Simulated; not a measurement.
# Au2Cu2As2S4, PBE +U: a self-consistent calculation at fixed positions

Program: an electronic-structure code (development build), plane waves with its own PAW datasets. The cell is a known structure type with other elements put in, then strained and with its atoms displaced. It was generated, and needn't be a real material.

## Input

Lengths are in Å, energies in eV and positions fractional. Keys for the starting density, mixing and convergence are left out.

```yaml
crystal:
  lattice:
    - [3.752183, -0.020492, -0.041762]
    - [1.919399, -8.084111, 0.103298]
    - [0.065066, 0.091547, -5.868548]
  atoms:
    - { symbol: Au, position: [0.227271, 0.607685, 0.74959] }
    - { symbol: Au, position: [0.841408, 0.362765, 0.314213] }
    - { symbol: Cu, position: [0.455301, 0.084131, 0.726382] }
    - { symbol: Cu, position: [0.585102, 0.885852, 0.231019] }
    - { symbol: As, position: [0.266774, 0.513104, 0.143725] }
    - { symbol: As, position: [0.830748, 0.480094, 0.62162] }
    - { symbol: S, position: [0.403791, 0.184451, 0.325291] }
    - { symbol: S, position: [0.536942, 0.845835, 0.836554] }
    - { symbol: S, position: [0.154281, 0.756449, 0.342148] }
    - { symbol: S, position: [0.918761, 0.252044, 0.870523] }
kpoints:
  mp_grid: { grid: [5, 3, 3], shift: [0.5, 0.0, 0.5] }
magnetization:
  spin_polarized: true
  magnetic_field: -72.82
scf:
  occupations: { method: gaussian, width: 0.0866 }
hamiltonian:
  pseudopotentials: { kind: paw }
  xc: pbe
  hubbard: { projectors: atomic, sites: [{ species: Cu, l: d, u_eff: 2.68 }] }
basis:
  ecutwfc: 420
```

## Result

- Free energy: -52864.7702 eV per cell, -5286.4770 eV per atom (its zero depends on the PAW datasets)
- Energy extrapolated to zero smearing: -52864.7584 eV per cell
- Valence electrons: 130
- k-points at the start of the run: 23
- Spin: collinear, with every site's spin moment under 0.01 μB

Electrons near each atom are the smooth valence density's integral over a sphere (radii in Å: Au 1.40, Cu 1.40, As 1.40, S 1.32). The spheres may overlap, only waves up to 11 Å⁻¹ are summed, and the values aren't ionic charges.

| Atom | Electrons |
|---|---|
| Au 1 | 18.31 |
| Au 2 | 18.64 |
| Cu 3 | 18.75 |
| Cu 4 | 18.70 |
| As 5 | 14.35 |
| As 6 | 15.43 |
| S 7 | 5.50 |
| S 8 | 5.45 |
| S 9 | 5.46 |
| S 10 | 5.32 |

Long-wave Fourier components of the smooth valence density, as its integral over the cell times exp(-iG·r), in electrons:

| h k l | d, Å | Re | Im |
|---|---|---|---|
| 0 1 0 | 8.071 | -18.2 | -0.62 |
| 0 0 1 | 5.865 | -7.37 | -0.56 |
| 0 1 -1 | 4.817 | 3.84 | 6.70 |
| 0 1 1 | 4.676 | 6.12 | 7.73 |
| 0 2 0 | 4.035 | 22.5 | 4.31 |
| 1 1 0 | 3.663 | -23.1 | -1.33 |
| 1 0 0 | 3.645 | -16.4 | -2.06 |
| 0 2 -1 | 3.374 | -45.8 | -11.8 |
| 0 2 1 | 3.277 | 42.9 | 8.25 |
| 1 0 1 | 3.137 | 7.98 | -13.2 |
| 1 1 1 | 3.128 | -4.33 | 11.2 |
| 1 2 0 | 3.094 | -44.9 | 0.53 |
| 1 1 -1 | 3.086 | 9.46 | 14.2 |
| 1 -1 0 | 3.061 | -44.7 | 12.3 |

This state isn't known to be the ground state.
